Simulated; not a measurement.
# IBi, a composed functional: a self-consistent calculation at fixed positions

Program: an electronic-structure code (development build), plane waves with its own PAW datasets. The cell is a known structure type with other elements put in, then strained and with its atoms displaced. It was generated, and needn't be a real material.

## Input

Lengths are in Å, energies in eV and positions fractional. Keys for the starting density, mixing and convergence are left out.

```yaml
crystal:
  lattice:
    - [0.042019, 3.401063, 3.397654]
    - [3.234281, 0.142551, 3.297121]
    - [3.343102, 3.409352, 0.03373]
  atoms:
    - { symbol: I, position: [0.979758, 0.019672, 0.987833] }
    - { symbol: Bi, position: [0.496082, 0.507289, 0.506873] }
kpoints:
  mp_grid: { grid: [5, 5, 5], shift: [0.5, 0.5, 0.5] }
magnetization:
  spin_polarized: false
scf:
  occupations: { method: fermi_dirac, width: 0.0132 }
  lower_state_search: "off"
hamiltonian:
  pseudopotentials: { kind: paw }
  xc: { exchange: rpw86, correlation: pbe }
basis:
  ecutwfc: 420
```

## Result

- Free energy: -20047.0930 eV per cell, -10023.5465 eV per atom (its zero depends on the PAW datasets)
- Energy extrapolated to zero smearing: -20047.0921 eV per cell
- Valence electrons: 32
- k-points at the start of the run: 63
- Spin: not polarised

Electrons near each atom are the smooth valence density's integral over a sphere (radii in Å: I 1.40, Bi 1.40). The spheres may overlap, only waves up to 11 Å⁻¹ are summed, and the values aren't ionic charges.

| Atom | Electrons |
|---|---|
| I 1 | 15.00 |
| Bi 2 | 12.73 |

Long-wave Fourier components of the smooth valence density, as the integral over the cell of the density times exp(-iG·r), in electrons:

| h k l | d, Å | Re | Im |
|---|---|---|---|
| 1 1 1 | 3.904 | 2.21 | 1.60 |
| 0 0 1 | 3.854 | 2.21 | 1.34 |
| 1 0 0 | 3.838 | 2.14 | 1.28 |
| 0 1 0 | 3.687 | 2.16 | -1.01 |
| 1 0 1 | 3.329 | 19.4 | 2.06 |
| 1 1 0 | 3.328 | 19.6 | -0.14 |
| 0 1 1 | 3.265 | 19.3 | -1.27 |
| 2 1 1 | 2.403 | 13.9 | 1.43 |
| 1 1 2 | 2.387 | 13.8 | 0.62 |
| 1 0 -1 | 2.356 | 13.6 | 0.79 |
| 0 1 -1 | 2.307 | 13.1 | -1.54 |
| 1 2 1 | 2.306 | 13.3 | -0.95 |
| 1 -1 0 | 2.279 | 12.8 | 2.27 |
| 2 1 2 | 2.049 | 1.84 | 2.26 |

This state isn't known to be the ground state.
